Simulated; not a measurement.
# Ag4Ca2, r2SCAN: a self-consistent calculation at fixed positions

Program: an electronic-structure code (development build), plane waves with its own PAW datasets. The cell matches entry 2310070 of the Crystallography Open Database, at 1.020 times its volume per atom.

## Input

Lengths are in Å, energies in eV and positions fractional. Keys for the starting density, mixing and convergence are left out.

```yaml
crystal:
  lattice:
    - [-3.65407755, 2.35552106, 4.09699604]
    - [3.65407755, -2.35552106, 4.09699604]
    - [3.65407755, 2.35552106, -4.09699604]
  atoms:
    - { symbol: Ag, position: [0.33, 0.28, 0.45] }
    - { symbol: Ag, position: [0.33, 0.88, 0.05] }
    - { symbol: Ag, position: [0.67, 0.12, 0.95] }
    - { symbol: Ag, position: [0.67, 0.72, 0.55] }
    - { symbol: Ca, position: [0.895, 0.645, 0.25] }
    - { symbol: Ca, position: [0.105, 0.355, 0.75] }
kpoints:
  mp_grid: { grid: [5, 4, 5], shift: [0.5, 0.0, 0.5] }
magnetization:
  spin_polarized: false
scf:
  occupations: { method: fermi_dirac }
  lower_state_search: "off"
hamiltonian:
  pseudopotentials: { kind: paw }
  xc: r2scan
basis:
  ecutwfc: 500
```

## Result

- Free energy: -34059.8602 eV per cell, -5676.6434 eV per atom (its zero depends on the PAW datasets)
- Energy extrapolated to zero smearing: -34059.8221 eV per cell
- Valence electrons: 96
- k-points at the start of the run: 51
- Spin: not polarised

Electrons near each atom are the smooth valence density's integral over a sphere (radii in Å: Ag 1.40, Ca 1.40). The spheres may overlap, only waves up to 11 Å⁻¹ are summed, and the values aren't ionic charges.

| Atom | Electrons |
|---|---|
| Ag 1 | 18.13 |
| Ag 2 | 18.13 |
| Ag 3 | 18.13 |
| Ag 4 | 18.13 |
| Ca 5 | 8.42 |
| Ca 6 | 8.42 |

Long-wave Fourier components of the smooth valence density, as its integral over the cell times exp(-iG·r), in electrons:

| h k l | d, Å | Re | Im |
|---|---|---|---|
| 0 1 0 | 5.454 | 8.22 | 0.00 |
| 1 0 -1 | 5.454 | 8.22 | 0.00 |
| 1 1 -1 | 4.097 | 29.0 | 0.00 |
| 0 1 -1 | 4.084 | 18.2 | 0.00 |
| 1 0 0 | 4.084 | -18.2 | 0.00 |
| 1 -1 -1 | 3.654 | -33.6 | 0.00 |
| 0 2 -1 | 2.847 | 22.9 | 0.00 |
| 1 1 -2 | 2.847 | 22.9 | 0.00 |
| 2 0 -1 | 2.847 | -22.9 | 0.00 |
| 1 1 0 | 2.847 | -22.9 | 0.00 |
| 0 2 0 | 2.727 | -23.0 | 0.00 |
| 2 0 -2 | 2.727 | -23.0 | 0.00 |
| 0 1 1 | 2.723 | 26.4 | 0.00 |
| 1 0 -2 | 2.723 | -26.3 | 0.00 |

This state isn't known to be the ground state.
